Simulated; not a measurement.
# Sn2Hf2Se2, a composed functional: a self-consistent calculation at fixed positions

Program: an electronic-structure code (development build), plane waves with its own PAW datasets. The cell is a known structure type with other elements put in, then strained and with its atoms displaced. It was generated, and needn't be a real material.

## Input

Lengths are in Å, energies in eV and positions fractional. Keys for the starting density, mixing and convergence are left out.

```yaml
crystal:
  lattice:
    - [3.926423, -0.006231, 0.003179]
    - [-0.006231, 4.088571, 0.012589]
    - [0.006991, 0.027688, 8.179699]
  atoms:
    - { symbol: Sn, position: [0.041191, 0.966492, 3.7e-05] }
    - { symbol: Sn, position: [0.491723, 0.522063, 0.017539] }
    - { symbol: Hf, position: [0.022044, 0.598417, 0.272355] }
    - { symbol: Hf, position: [0.483071, 0.050493, 0.740255] }
    - { symbol: Se, position: [0.012606, 0.500084, 0.630955] }
    - { symbol: Se, position: [0.508021, 0.063948, 0.391525] }
kpoints:
  mp_grid: { grid: [3, 3, 2], shift: [0, 0, 0] }
magnetization:
  spin_polarized: false
scf:
  occupations: { method: methfessel_paxton, width: 0.0169 }
hamiltonian:
  pseudopotentials: { kind: paw }
  xc:
    exchange: pbe
    correlation: pbe
    exx: { coeff: 0.122, omega: 0.216 }
basis:
  ecutwfc: 420
```

## Result

The hybrid ran on the mesh above. Its free energy and density were then corrected to a 5×5×3 mesh, by adding the change that a PBE run showed between the two meshes.

- Free energy: -54437.8736 eV per cell, -9072.9789 eV per atom (its zero depends on the PAW datasets)
- Valence electrons: 112
- k-points at the start of the run: 10
- Spin: not polarised

Electrons near each atom are the smooth valence density's integral over a sphere (radii in Å: Sn 1.40, Hf 1.40, Se 1.40). The spheres may overlap, only waves up to 11 Å⁻¹ are summed, and the values aren't ionic charges.

| Atom | Electrons |
|---|---|
| Sn 1 | 12.71 |
| Sn 2 | 12.66 |
| Hf 3 | 23.86 |
| Hf 4 | 23.83 |
| Se 5 | 15.06 |
| Se 6 | 15.04 |

Long-wave Fourier components of the smooth valence density, as its integral over the cell times exp(-iG·r), in electrons:

| h k l | d, Å | Re | Im |
|---|---|---|---|
| 0 0 1 | 8.180 | -1.23 | 0.32 |
| 0 0 2 | 4.090 | -18.0 | 0.68 |
| 0 1 0 | 4.088 | 1.62 | 4.02 |
| 1 0 0 | 3.926 | -0.41 | -8.37 |
| 0 1 1 | 3.667 | 15.0 | 24.9 |
| 0 1 -1 | 3.648 | -13.8 | -13.2 |
| 1 0 1 | 3.542 | -0.10 | -22.5 |
| 1 0 -1 | 3.537 | -1.00 | 18.1 |
| 0 1 2 | 2.901 | 1.23 | 14.0 |
| 0 1 -2 | 2.882 | -0.83 | -18.5 |
| 1 -1 0 | 2.836 | -35.7 | -19.5 |
| 1 0 2 | 2.835 | -3.45 | -10.7 |
| 1 0 -2 | 2.830 | -1.43 | 14.3 |
| 1 1 0 | 2.828 | -32.7 | 19.3 |

This state isn't known to be the ground state.
